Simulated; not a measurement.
# Co3YbB2, r2SCAN: a self-consistent calculation at fixed positions

Program: an electronic-structure code (development build), plane waves with its own PAW datasets. The cell matches entry 1510630 of the Crystallography Open Database, at 0.995 times its volume per atom.

## Input

Lengths are in Å, energies in eV and positions fractional. Keys for the starting density, mixing and convergence are left out.

```yaml
crystal:
  lattice:
    - [4.97649407, 0.0, 0.0]
    - [-2.48824703, 4.30977364, 0.0]
    - [0.0, 0.0, 3.01484696]
  atoms:
    - { symbol: Co, position: [0.5, 0.0, 0.5], spin: 3.0 }
    - { symbol: Co, position: [0.5, 0.5, 0.5], spin: -3.0 }
    - { symbol: Co, position: [0.0, 0.5, 0.5], spin: 3.0 }
    - { symbol: Yb, position: [0.0, 0.0, 0.0], spin: -1.0 }
    - { symbol: B, position: [0.3333, 0.6667, 0.0] }
    - { symbol: B, position: [0.6666, 0.3333, 0.0] }
kpoints:
  mp_grid: { grid: [4, 4, 6], shift: [0.0, 0.0, 0.5] }
magnetization:
  spin_polarized: true
scf:
  occupations: { method: fermi_dirac }
hamiltonian:
  pseudopotentials: { kind: paw }
  xc: r2scan
basis:
  ecutwfc: 500
```

## Result

- Free energy: -29515.5983 eV per cell, -4919.2664 eV per atom (its zero depends on the PAW datasets)
- Energy extrapolated to zero smearing: -29515.5162 eV per cell
- Valence electrons: 81
- k-points at the start of the run: 48 (the crystal's symmetry wasn't imposed)
- Spin: collinear
- Total spin moment of the cell: about 1.2 μB

Electrons near each atom are the smooth valence density's integral over a sphere (radii in Å: Co 1.39, Yb 1.40, B 1.15). The spheres may overlap, only waves up to 11 Å⁻¹ are summed, and the values aren't ionic charges. The spin moments are the program's own, from other spheres that don't overlap.

| Atom | Electrons | Spin moment, μB |
|---|---|---|
| Co 1 | 17.42 | 0.69 |
| Co 2 | 17.43 | -0.57 |
| Co 3 | 17.42 | 0.69 |
| Yb 4 | 22.12 | 0.51 |
| B 5 | 3.04 | -0.01 |
| B 6 | 3.04 | -0.01 |

Long-wave Fourier components of the smooth valence density, as its integral over the cell times exp(-iG·r), in electrons:

| h k l | d, Å | Re | Im |
|---|---|---|---|
| 0 1 0 | 4.310 | 2.88 | 0.00 |
| 1 0 0 | 4.310 | 2.87 | 0.00 |
| 1 -1 0 | 4.310 | 2.88 | 0.00 |
| 0 0 1 | 3.015 | -18.8 | 0.00 |
| 1 1 0 | 2.488 | 4.90 | 0.00 |
| 1 -2 0 | 2.488 | 4.90 | 0.00 |
| 2 -1 0 | 2.488 | 4.90 | 0.00 |
| 0 1 1 | 2.470 | 24.7 | 0.00 |
| 0 1 -1 | 2.470 | 24.7 | 0.00 |
| 1 0 1 | 2.470 | 24.7 | 0.00 |
| 1 0 -1 | 2.470 | 24.7 | 0.00 |
| 1 -1 1 | 2.470 | 24.6 | 0.00 |
| 1 -1 -1 | 2.470 | 24.6 | 0.00 |
| 0 2 0 | 2.155 | 42.5 | 0.00 |

This state isn't known to be the ground state.
